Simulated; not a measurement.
# Sb8Au2K2, a composed functional: a self-consistent calculation at fixed positions

Program: an electronic-structure code (development build), plane waves with its own PAW datasets. The cell is a known structure type with other elements put in, at an estimated volume. It was generated, and needn't be a real material.

## Input

Lengths are in Å, energies in eV and positions fractional. Keys for the starting density, mixing and convergence are left out.

```yaml
crystal:
  lattice:
    - [10.606977, 0.0, 5.629046]
    - [0.0, 4.034595, 0.0]
    - [-3.449481, 0.0, 5.629046]
  atoms:
    - { symbol: Sb, position: [0.11787, 0.985, 0.3111] }
    - { symbol: Sb, position: [0.38213, 0.485, 0.1889] }
    - { symbol: Sb, position: [0.88213, 0.015, 0.6889] }
    - { symbol: Sb, position: [0.61787, 0.515, 0.8111] }
    - { symbol: Au, position: [0.0, 0.0, 0.0] }
    - { symbol: Au, position: [0.5, 0.5, 0.5] }
    - { symbol: Sb, position: [0.13962, 0.33611, 0.83702] }
    - { symbol: Sb, position: [0.36038, 0.83611, 0.66298] }
    - { symbol: Sb, position: [0.86038, 0.66389, 0.16298] }
    - { symbol: Sb, position: [0.63962, 0.16389, 0.33702] }
    - { symbol: K, position: [0.0, 0.5, 0.5] }
    - { symbol: K, position: [0.5, 0.0, 0.0] }
kpoints:
  mp_grid: { grid: [2, 5, 3], shift: [0.0, 0.0, 0.0] }
magnetization:
  spin_polarized: false
scf:
  occupations: { method: fermi_dirac }
  lower_state_search: "off"
hamiltonian:
  pseudopotentials: { kind: paw }
  xc: { exchange: { rpw86: 0.43, pbe: 0.57 }, correlation: pbe }
basis:
  ecutwfc: 420
```

## Result

- Free energy: -81493.8683 eV per cell, -6791.1557 eV per atom (its zero depends on the PAW datasets)
- Energy extrapolated to zero smearing: -81493.7060 eV per cell
- Valence electrons: 176
- k-points at the start of the run: 12
- Spin: not polarised

Electrons near each atom are the smooth valence density's integral over a sphere (radii in Å: Sb 1.40, Au 1.40, K 1.40). The spheres may overlap, only waves up to 11 Å⁻¹ are summed, and the values aren't ionic charges.

| Atom | Electrons |
|---|---|
| Sb 1 | 13.20 |
| Sb 2 | 13.20 |
| Sb 3 | 13.20 |
| Sb 4 | 13.20 |
| Au 5 | 18.42 |
| Au 6 | 18.42 |
| Sb 7 | 13.11 |
| Sb 8 | 13.11 |
| Sb 9 | 13.11 |
| Sb 10 | 13.11 |
| K 11 | 8.32 |
| K 12 | 8.32 |

Long-wave Fourier components of the smooth valence density, as its integral over the cell times exp(-iG·r), in electrons:

| h k l | d, Å | Re | Im |
|---|---|---|---|
| 2 0 0 | 5.993 | 43.4 | 0.00 |
| 1 0 -1 | 5.931 | 19.5 | 0.00 |
| 1 0 1 | 5.629 | 22.2 | 0.00 |
| 1 1 0 | 3.824 | 32.7 | 0.00 |
| 1 -1 0 | 3.824 | 32.7 | 0.00 |
| 3 0 -1 | 3.514 | 18.8 | 0.00 |
| 0 1 1 | 3.441 | 12.0 | 0.00 |
| 0 1 -1 | 3.441 | 12.0 | 0.00 |
| 2 1 0 | 3.347 | -28.8 | 0.00 |
| 2 -1 0 | 3.347 | 28.8 | 0.00 |
| 1 1 -1 | 3.336 | -34.5 | 0.00 |
| 1 -1 -1 | 3.336 | 34.5 | 0.00 |
| 3 0 1 | 3.326 | -6.45 | 0.00 |
| 0 0 2 | 3.295 | -8.76 | 0.00 |

This state isn't known to be the ground state.
